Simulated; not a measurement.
# S8Sr4K2Pd2, a composed functional +U: a self-consistent calculation at fixed positions

Program: an electronic-structure code (development build), plane waves with its own PAW datasets. The cell is a known structure type with other elements put in, at an estimated volume. It was generated, and needn't be a real material.

## Input

Lengths are in Å, energies in eV and positions fractional. Keys for the starting density, mixing and convergence are left out.

```yaml
crystal:
  lattice:
    - [3.969033, 0.0, 0.0]
    - [1.984516, -6.708897, 0.0]
    - [0.0, 0.0, -13.742556]
  atoms:
    - { symbol: S, position: [0.26425, 0.4715, 0.38935] }
    - { symbol: S, position: [0.73575, 0.5285, 0.88935] }
    - { symbol: S, position: [0.73575, 0.5285, 0.61065] }
    - { symbol: S, position: [0.26425, 0.4715, 0.11065] }
    - { symbol: Sr, position: [0.36578, 0.26844, 0.93685] }
    - { symbol: Sr, position: [0.63422, 0.73156, 0.43685] }
    - { symbol: Sr, position: [0.63422, 0.73156, 0.06315] }
    - { symbol: Sr, position: [0.36578, 0.26844, 0.56315] }
    - { symbol: S, position: [0.0, 0.0, 0.0] }
    - { symbol: S, position: [0.0, 0.0, 0.5] }
    - { symbol: K, position: [0.11015, 0.7797, 0.75] }
    - { symbol: K, position: [0.88985, 0.2203, 0.25] }
    - { symbol: S, position: [0.43252, 0.13496, 0.75] }
    - { symbol: S, position: [0.56748, 0.86504, 0.25] }
    - { symbol: Pd, position: [0.83744, 0.32512, 0.75] }
    - { symbol: Pd, position: [0.16256, 0.67488, 0.25] }
kpoints:
  mp_grid: { grid: [5, 3, 2], shift: [0.0, 0.0, 0.5] }
magnetization:
  spin_polarized: false
scf:
  occupations: { method: fermi_dirac, width: 0.0625 }
  lower_state_search: "off"
hamiltonian:
  pseudopotentials: { kind: paw }
  xc:
    exchange: { pbe: { weight: 1.0, kappa: 0.809, mu: 0.1569 } }
    correlation: lyp
  hubbard:
    projectors: all-electron-ortho-atomic
    sites: [{ species: Pd, l: d, u_eff: 2.58 }]
basis:
  ecutwfc: 420
```

## Result

- Free energy: -38050.7474 eV per cell, -2378.1717 eV per atom (its zero depends on the PAW datasets)
- Energy extrapolated to zero smearing: -38050.6436 eV per cell
- Valence electrons: 142
- k-points at the start of the run: 8
- Spin: not polarised

Electrons near each atom are the smooth valence density's integral over a sphere (radii in Å: S 1.32, Sr 1.40, K 1.40, Pd 1.40). The spheres may overlap, only waves up to 11 Å⁻¹ are summed, and the values aren't ionic charges.

| Atom | Electrons |
|---|---|
| S 1 | 5.42 |
| S 2 | 5.42 |
| S 3 | 5.42 |
| S 4 | 5.42 |
| Sr 5 | 8.28 |
| Sr 6 | 8.28 |
| Sr 7 | 8.28 |
| Sr 8 | 8.28 |
| S 9 | 5.33 |
| S 10 | 5.33 |
| K 11 | 7.85 |
| K 12 | 7.85 |
| S 13 | 5.44 |
| S 14 | 5.44 |
| Pd 15 | 17.53 |
| Pd 16 | 17.53 |

Eigenvalues of the Hubbard occupation matrices (for one spin):

- Pd 15 4d: 0.85 0.88 0.90 0.98 0.98
- Pd 16 4d: 0.85 0.88 0.90 0.98 0.98

Long-wave Fourier components of the smooth valence density, as its integral over the cell times exp(-iG·r), in electrons:

| h k l | d, Å | Re | Im |
|---|---|---|---|
| 0 0 2 | 6.871 | -21.0 | 0.00 |
| 0 1 0 | 6.709 | -18.9 | 0.00 |
| 0 1 1 | 6.029 | 31.0 | 0.00 |
| 0 1 -1 | 6.029 | -31.0 | 0.00 |
| 0 1 2 | 4.800 | 8.86 | 0.00 |
| 0 1 -2 | 4.800 | 8.86 | 0.00 |
| 1 0 0 | 3.806 | 7.24 | 0.00 |
| 1 1 0 | 3.806 | 7.24 | 0.00 |
| 0 1 3 | 3.783 | 2.01 | 0.00 |
| 0 1 -3 | 3.783 | -2.01 | 0.00 |
| 1 0 1 | 3.668 | -14.5 | 0.00 |
| 1 0 -1 | 3.668 | 14.5 | 0.00 |
| 1 1 1 | 3.668 | 14.5 | 0.00 |
| 1 1 -1 | 3.668 | -14.5 | 0.00 |

This state isn't known to be the ground state.
